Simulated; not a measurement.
# Mn4Dy2, a composed functional: a self-consistent calculation at fixed positions

Program: an electronic-structure code (development build), plane waves with its own PAW datasets. The cell is a known structure type with other elements put in, at an estimated volume. It was generated, and needn't be a real material.

## Input

Lengths are in Å, energies in eV and positions fractional. Keys for the starting density, mixing and convergence are left out.

```yaml
crystal:
  lattice:
    - [0.0, 3.801997, 3.801997]
    - [3.801997, 0.0, 3.801997]
    - [3.801997, 3.801997, 0.0]
  atoms:
    - { symbol: Mn, position: [0.625, 0.625, 0.625] }
    - { symbol: Mn, position: [0.125, 0.625, 0.625] }
    - { symbol: Mn, position: [0.625, 0.625, 0.125] }
    - { symbol: Mn, position: [0.625, 0.125, 0.625] }
    - { symbol: Dy, position: [0.0, 0.0, 0.0] }
    - { symbol: Dy, position: [0.25, 0.25, 0.25] }
kpoints:
  mp_grid: { grid: [4, 4, 4], shift: [0.0, 0.0, 0.0] }
magnetization:
  spin_polarized: false
scf:
  occupations: { method: cold, width: 0.2104 }
  lower_state_search: "off"
hamiltonian:
  pseudopotentials: { kind: paw }
  xc:
    exchange: { pbe: { weight: 1.0, kappa: 0.647, mu: 0.1405 } }
    correlation: { pbe: { weight: 1.0, beta: 0.0549 } }
basis:
  ecutwfc: 420
```

## Result

- Free energy: -36498.6673 eV per cell, -6083.1112 eV per atom (its zero depends on the PAW datasets)
- Energy extrapolated to zero smearing: -36498.5806 eV per cell
- Valence electrons: 100
- k-points at the start of the run: 8
- Spin: not polarised

Electrons near each atom are the smooth valence density's integral over a sphere (radii in Å: Mn 1.40, Dy 1.40). The spheres may overlap, only waves up to 11 Å⁻¹ are summed, and the values aren't ionic charges.

| Atom | Electrons |
|---|---|
| Mn 1 | 14.40 |
| Mn 2 | 14.40 |
| Mn 3 | 14.40 |
| Mn 4 | 14.40 |
| Dy 5 | 17.96 |
| Dy 6 | 17.96 |

Long-wave Fourier components of the smooth valence density, as its integral over the cell times exp(-iG·r), in electrons:

| h k l | d, Å | Re | Im |
|---|---|---|---|
| 1 1 1 | 4.390 | -1.96 | -1.96 |
| 0 0 1 | 4.390 | -1.96 | 1.96 |
| 0 1 0 | 4.390 | -1.96 | 1.96 |
| 1 0 0 | 4.390 | -1.96 | 1.96 |
| 1 2 1 | 2.688 | 23.2 | 0.00 |
| 2 1 1 | 2.688 | 23.2 | 0.00 |
| 0 1 -1 | 2.688 | 23.2 | 0.00 |
| 1 0 -1 | 2.688 | 23.2 | 0.00 |
| 1 1 2 | 2.688 | 23.2 | 0.00 |
| 1 -1 0 | 2.688 | 23.2 | 0.00 |
| 0 2 1 | 2.293 | 22.0 | 22.0 |
| 1 2 2 | 2.293 | 22.0 | -22.0 |
| 2 0 1 | 2.293 | 22.0 | 22.0 |
| 2 1 2 | 2.293 | 22.0 | -22.0 |

This state isn't known to be the ground state.
